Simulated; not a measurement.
# CsO2Pd3, a composed functional: a self-consistent calculation at fixed positions

Program: an electronic-structure code (development build), plane waves with its own PAW datasets. The cell is a known structure type with other elements put in, then strained and with its atoms displaced. It was generated, and needn't be a real material.

## Input

Lengths are in Å, energies in eV and positions fractional. Keys for the starting density, mixing and convergence are left out.

```yaml
crystal:
  lattice:
    - [2.588626, 4.472612, -0.005195]
    - [-2.595331, 4.476483, 0.009962]
    - [-0.015711, 0.002853, 5.327856]
  atoms:
    - { symbol: Cs, position: [0.993117, 0.034865, 0.505627] }
    - { symbol: O, position: [0.340998, 0.321401, 0.184409] }
    - { symbol: O, position: [0.677701, 0.696992, 0.800015] }
    - { symbol: Pd, position: [0.52826, 0.010898, 0.980959], spin: 1.0 }
    - { symbol: Pd, position: [0.513946, 0.493191, 0.007543], spin: 1.0 }
    - { symbol: Pd, position: [0.005087, 0.490454, 0.008156], spin: 1.0 }
kpoints:
  mp_grid: { grid: [2, 2, 2], shift: [0, 0, 0] }
magnetization:
  spin_polarized: true
scf:
  occupations: { method: fermi_dirac, width: 0.0195 }
hamiltonian:
  pseudopotentials: { kind: paw }
  xc: { preset: r2scan0, exx: 0.108 }
basis:
  ecutwfc: 500
```

## Result

The hybrid ran on the mesh above. Its free energy and density were then corrected to a 4×4×4 mesh, by adding the change that an r2SCAN run showed between the two meshes.

- Free energy: -27773.9588 eV per cell, -4628.9931 eV per atom (its zero depends on the PAW datasets)
- Valence electrons: 75
- k-points at the start of the run: 8
- Spin: collinear
- Total spin moment of the cell: about 0.5 μB

Electrons near each atom are the smooth valence density's integral over a sphere (radii in Å: Cs 1.40, O 0.95, Pd 1.40). The spheres may overlap, only waves up to 11 Å⁻¹ are summed, and the values aren't ionic charges. The spin moments are the program's own, from other spheres that don't overlap.

| Atom | Electrons | Spin moment, μB |
|---|---|---|
| Cs 1 | 6.69 | 0.00 |
| O 2 | 6.08 | 0.05 |
| O 3 | 6.00 | 0.07 |
| Pd 4 | 18.60 | 0.13 |
| Pd 5 | 17.98 | 0.08 |
| Pd 6 | 18.26 | 0.12 |

Long-wave Fourier components of the smooth valence density, as its integral over the cell times exp(-iG·r), in electrons:

| h k l | d, Å | Re | Im |
|---|---|---|---|
| 0 0 1 | 5.328 | 44.0 | 0.74 |
| 0 1 0 | 4.489 | -13.5 | -3.43 |
| 1 0 0 | 4.483 | -14.2 | 3.96 |
| 1 1 0 | 4.474 | -15.4 | 2.32 |
| 0 1 1 | 3.442 | -25.9 | 1.60 |
| 1 0 -1 | 3.438 | -9.84 | 3.57 |
| 1 1 1 | 3.428 | -11.4 | 1.20 |
| 1 1 -1 | 3.425 | -24.3 | 5.59 |
| 0 1 -1 | 3.423 | -9.59 | -5.01 |
| 1 0 1 | 3.422 | -25.6 | 1.45 |
| 0 0 2 | 2.664 | 27.0 | -0.34 |
| 1 -1 0 | 2.592 | -0.34 | 1.22 |
| 1 2 0 | 2.587 | -0.36 | 1.95 |
| 2 1 0 | 2.584 | -1.30 | -4.43 |

This state isn't known to be the ground state.
